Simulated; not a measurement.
# Cl4Mg2, r2SCAN: a self-consistent calculation at fixed positions

Program: an electronic-structure code (development build), plane waves with its own PAW datasets. The cell is a known structure type with other elements put in, at an estimated volume, with no exact symmetry. It was generated, and needn't be a real material.

## Input

Lengths are in Å, energies in eV and positions fractional. Keys for the starting density, mixing and convergence are left out.

```yaml
crystal:
  lattice:
    - [5.25124066, 3.00098459, 0.01840551]
    - [-1.78433383, 3.05973738, -0.05589836]
    - [1.81100709, 0.93004305, 5.78650328]
  atoms:
    - { symbol: Cl, position: [0.227904, 0.486275, 0.812561] }
    - { symbol: Cl, position: [0.725846, 0.004742, 0.821764] }
    - { symbol: Cl, position: [0.269526, 0.005552, 0.181721] }
    - { symbol: Cl, position: [0.772338, 0.501009, 0.176163] }
    - { symbol: Mg, position: [0.000641, 0.000988, 0.003472] }
    - { symbol: Mg, position: [0.500056, 0.492439, 0.002849] }
kpoints:
  mp_grid: { grid: [3, 5, 3], shift: [0.5, 0.5, 0.0] }
magnetization:
  spin_polarized: false
scf:
  occupations: { method: fermi_dirac }
  lower_state_search: "off"
hamiltonian:
  pseudopotentials: { kind: paw }
  xc: r2scan
total_charge: 2
basis:
  ecutwfc: 500
```

## Result

- Free energy: -8201.5840 eV per cell, -1366.9307 eV per atom (its zero depends on the PAW datasets)
- Energy extrapolated to zero smearing: -8201.4751 eV per cell
- Valence electrons: 46
- k-points at the start of the run: 23
- Spin: not polarised

Electrons near each atom are the smooth valence density's integral over a sphere (radii in Å: Cl 1.28, Mg 1.40). The spheres may overlap, only waves up to 11 Å⁻¹ are summed, and the values aren't ionic charges.

| Atom | Electrons |
|---|---|
| Cl 1 | 6.13 |
| Cl 2 | 6.15 |
| Cl 3 | 6.16 |
| Cl 4 | 6.17 |
| Mg 5 | 9.69 |
| Mg 6 | 9.69 |

Long-wave Fourier components of the smooth valence density, as its integral over the cell times exp(-iG·r), in electrons:

| h k l | d, Å | Re | Im |
|---|---|---|---|
| 0 0 1 | 5.778 | 27.0 | -0.22 |
| 1 0 0 | 5.700 | 0.03 | -0.07 |
| 1 0 1 | 4.973 | 0.04 | 0.25 |
| 0 1 0 | 3.541 | 0.02 | -1.03 |
| 1 0 -1 | 3.513 | -0.04 | 0.42 |
| 0 1 -1 | 3.062 | -0.19 | -0.45 |
| 1 0 2 | 3.015 | -0.14 | 0.28 |
| 1 1 0 | 3.011 | 11.9 | 0.21 |
| 1 -1 0 | 3.005 | 12.5 | -0.37 |
| 2 0 1 | 2.982 | 11.9 | -0.40 |
| 0 1 1 | 2.977 | 0.35 | -0.74 |
| 1 -1 1 | 2.919 | 1.58 | -0.80 |
| 0 0 2 | 2.889 | 5.90 | -0.77 |
| 1 1 1 | 2.851 | 1.69 | -0.30 |

This state isn't known to be the ground state.
